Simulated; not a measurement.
# CoBe, a composed functional: a self-consistent calculation at fixed positions

Program: an electronic-structure code (development build), plane waves with its own PAW datasets. The cell is a known structure type with other elements put in, at an estimated volume. It was generated, and needn't be a real material.

## Input

Lengths are in Å, energies in eV and positions fractional. Keys for the starting density, mixing and convergence are left out.

```yaml
crystal:
  lattice:
    - [3.194553, 0.0, 0.0]
    - [0.0, 3.194553, 0.0]
    - [0.0, 0.0, 3.194553]
  atoms:
    - { symbol: Co, position: [0.5, 0.5, 0.5] }
    - { symbol: Be, position: [0.0, 0.0, 0.0] }
kpoints:
  mp_grid: { grid: [4, 4, 4], shift: [0, 0, 0] }
magnetization:
  spin_polarized: false
scf:
  occupations: { method: gaussian, width: 0.0697 }
hamiltonian:
  pseudopotentials: { kind: paw }
  xc:
    exchange: pbe
    correlation: pbe
    exx: { coeff: 0.242, omega: 0.322 }
basis:
  ecutwfc: 420
```

## Result

The hybrid ran on the mesh above. Its free energy and density were then corrected to a 6×6×6 mesh, by adding the change that a PBE run showed between the two meshes.

- Free energy: -5213.9352 eV per cell, -2606.9676 eV per atom (its zero depends on the PAW datasets)
- Valence electrons: 19
- k-points at the start of the run: 10
- Spin: not polarised

Electrons near each atom are the smooth valence density's integral over a sphere (radii in Å: Co 1.39, Be 1.31). The spheres may overlap, only waves up to 11 Å⁻¹ are summed, and the values aren't ionic charges.

| Atom | Electrons |
|---|---|
| Co 1 | 16.11 |
| Be 2 | 1.24 |

Long-wave Fourier components of the smooth valence density, as its integral over the cell times exp(-iG·r), in electrons:

| h k l | d, Å | Re | Im |
|---|---|---|---|
| 0 0 1 | 3.195 | -12.4 | 0.00 |
| 0 1 0 | 3.195 | -12.4 | 0.00 |
| 1 0 0 | 3.195 | -12.4 | 0.00 |
| 0 1 1 | 2.259 | 10.6 | 0.00 |
| 0 1 -1 | 2.259 | 10.6 | 0.00 |
| 1 0 1 | 2.259 | 10.6 | 0.00 |
| 1 0 -1 | 2.259 | 10.6 | 0.00 |
| 1 1 0 | 2.259 | 10.6 | 0.00 |
| 1 -1 0 | 2.259 | 10.6 | 0.00 |
| 1 1 1 | 1.844 | -9.02 | 0.00 |
| 1 1 -1 | 1.844 | -9.02 | 0.00 |
| 1 -1 1 | 1.844 | -9.02 | 0.00 |
| 1 -1 -1 | 1.844 | -9.02 | 0.00 |
| 0 0 2 | 1.597 | 7.65 | 0.00 |

A later search on this cell and these settings reached a state 160 meV per atom lower, so the state above isn't the ground state.
